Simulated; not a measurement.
# La2Fe2Ge6, r2SCAN: a self-consistent calculation at fixed positions

Program: an electronic-structure code (development build), plane waves with its own PAW datasets. The cell is strained, with displaced atoms. It was generated, and needn't be a real material.

## Input

Lengths are in Å, energies in eV and positions fractional. Keys for the starting density, mixing and convergence are left out.

```yaml
crystal:
  lattice:
    - [-2.238025, 6.647144, 5.047387]
    - [4.488057, 0.023297, -0.025342]
    - [2.284619, 2.225221, -5.039473]
  atoms:
    - { symbol: La, position: [0.003048, 0.007252, 0.026901] }
    - { symbol: La, position: [0.489897, 0.999883, 0.483687] }
    - { symbol: Fe, position: [0.300653, 0.606711, 0.030842] }
    - { symbol: Fe, position: [0.840872, 0.666221, 0.527776] }
    - { symbol: Ge, position: [0.238513, 0.432224, 0.36102] }
    - { symbol: Ge, position: [0.726532, 0.397019, 0.837545] }
    - { symbol: Ge, position: [0.388324, 0.297144, 0.851815] }
    - { symbol: Ge, position: [0.868406, 0.259161, 0.358553] }
    - { symbol: Ge, position: [0.129629, 0.762838, 0.636231] }
    - { symbol: Ge, position: [0.652739, 0.743073, 0.104135] }
kpoints:
  mp_grid: { grid: [3, 5, 4], shift: [0.5, 0.5, 0.0] }
magnetization:
  spin_polarized: false
scf:
  occupations: { method: methfessel_paxton, width: 0.0453 }
  lower_state_search: "off"
hamiltonian:
  pseudopotentials: { kind: paw }
  xc: r2scan
basis:
  ecutwfc: 500
```

## Result

- Free energy: -47320.7074 eV per cell, -4732.0707 eV per atom (its zero depends on the PAW datasets)
- Energy extrapolated to zero smearing: -47320.7075 eV per cell
- Valence electrons: 138
- k-points at the start of the run: 31
- Spin: not polarised

Electrons near each atom are the smooth valence density's integral over a sphere (radii in Å: La 1.40, Fe 1.40, Ge 1.40). The spheres may overlap, only waves up to 11 Å⁻¹ are summed, and the values aren't ionic charges.

| Atom | Electrons |
|---|---|
| La 1 | 8.19 |
| La 2 | 8.18 |
| Fe 3 | 16.16 |
| Fe 4 | 16.08 |
| Ge 5 | 13.45 |
| Ge 6 | 13.13 |
| Ge 7 | 12.89 |
| Ge 8 | 12.94 |
| Ge 9 | 13.05 |
| Ge 10 | 12.86 |

Long-wave Fourier components of the smooth valence density, as the integral over the cell of the density times exp(-iG·r), in electrons:

| h k l | d, Å | Re | Im |
|---|---|---|---|
| 1 0 0 | 8.123 | 2.89 | -0.15 |
| 0 0 1 | 5.344 | -0.29 | 0.79 |
| 1 0 -1 | 5.029 | -21.9 | -3.60 |
| 1 -1 -1 | 4.116 | -21.6 | 18.0 |
| 0 1 0 | 4.081 | -27.8 | 8.60 |
| 2 0 0 | 4.061 | -29.6 | 16.2 |
| 1 0 1 | 4.056 | -19.2 | -10.5 |
| 0 1 1 | 3.951 | -4.26 | -3.53 |
| 1 -1 0 | 3.903 | 2.65 | -0.12 |
| 2 0 -1 | 3.666 | -6.98 | -9.79 |
| 2 -1 -1 | 3.444 | -5.50 | 7.65 |
| 1 1 0 | 3.434 | 3.41 | 10.9 |
| 1 1 1 | 3.171 | 11.0 | 5.32 |
| 2 -1 0 | 3.139 | 12.0 | -5.46 |

This state isn't known to be the ground state. Spin polarisation was switched off, and a magnetic state may lie much lower.
